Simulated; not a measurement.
# FSi, RPBE: a self-consistent calculation at fixed positions

Program: an electronic-structure code (development build), plane waves with its own PAW datasets. The system is an isolated atom, molecule or cluster in a periodic box.

## Input

Lengths are in Å, energies in eV and positions fractional. Keys for the starting density, mixing and convergence are left out.

```yaml
crystal:
  lattice:
    - [9.261894, 0.0, 0.0]
    - [0.0, 10.060244, 0.0]
    - [0.0, 0.0, 9.268108]
  atoms:
    - { symbol: F, position: [0.540842865, 0.556536452, 0.455617735], spin: 0.5 }
    - { symbol: Si, position: [0.459157135, 0.443463548, 0.544382265], spin: 0.5 }
kpoints:
  mp_grid: { grid: [1, 1, 1], shift: [0.0, 0.0, 0.0] }
magnetization:
  spin_polarized: true
scf:
  occupations: { method: fermi_dirac }
hamiltonian:
  pseudopotentials: { kind: paw }
  xc: rpbe
basis:
  ecutwfc: 420
```

## Result

- Free energy: -1447.5578 eV per cell, -723.7789 eV per atom (its zero depends on the PAW datasets)
- Energy extrapolated to zero smearing: -1447.4885 eV per cell
- Valence electrons: 11
- k-points at the start of the run: 1
- Spin: collinear
- Total spin moment of the cell: about 1.0 μB

Electrons near each atom are the smooth valence density's integral over a sphere (radii in Å: F 0.96, Si 1.40). The spheres may overlap, only waves up to 11 Å⁻¹ are summed, and the values aren't ionic charges. The spin moments are the program's own, from other spheres that don't overlap.

| Atom | Electrons | Spin moment, μB |
|---|---|---|
| F 1 | 6.77 | 0.04 |
| Si 2 | 3.96 | 0.07 |

Long-wave Fourier components of the smooth valence density, as its integral over the cell times exp(-iG·r), in electrons:

| h k l | d, Å | Re | Im |
|---|---|---|---|
| 0 1 0 | 10.060 | -9.69 | 1.20 |
| 0 0 1 | 9.268 | -9.85 | -0.97 |
| 1 0 0 | 9.262 | -9.90 | 0.89 |
| 0 1 1 | 6.816 | 9.66 | -0.29 |
| 0 1 -1 | 6.816 | 7.74 | -2.20 |
| 1 1 0 | 6.814 | 7.87 | -2.14 |
| 1 -1 0 | 6.814 | 9.64 | 0.37 |
| 1 0 1 | 6.551 | 9.59 | 0.08 |
| 1 0 -1 | 6.551 | 8.21 | -1.92 |
| 1 1 1 | 5.490 | -8.59 | 1.30 |
| 1 1 -1 | 5.490 | -5.59 | 3.04 |
| 1 -1 1 | 5.490 | -8.44 | -1.46 |
| 1 -1 -1 | 5.490 | -8.94 | 0.71 |
| 0 2 0 | 5.030 | 6.61 | -2.63 |

This state isn't known to be the ground state.
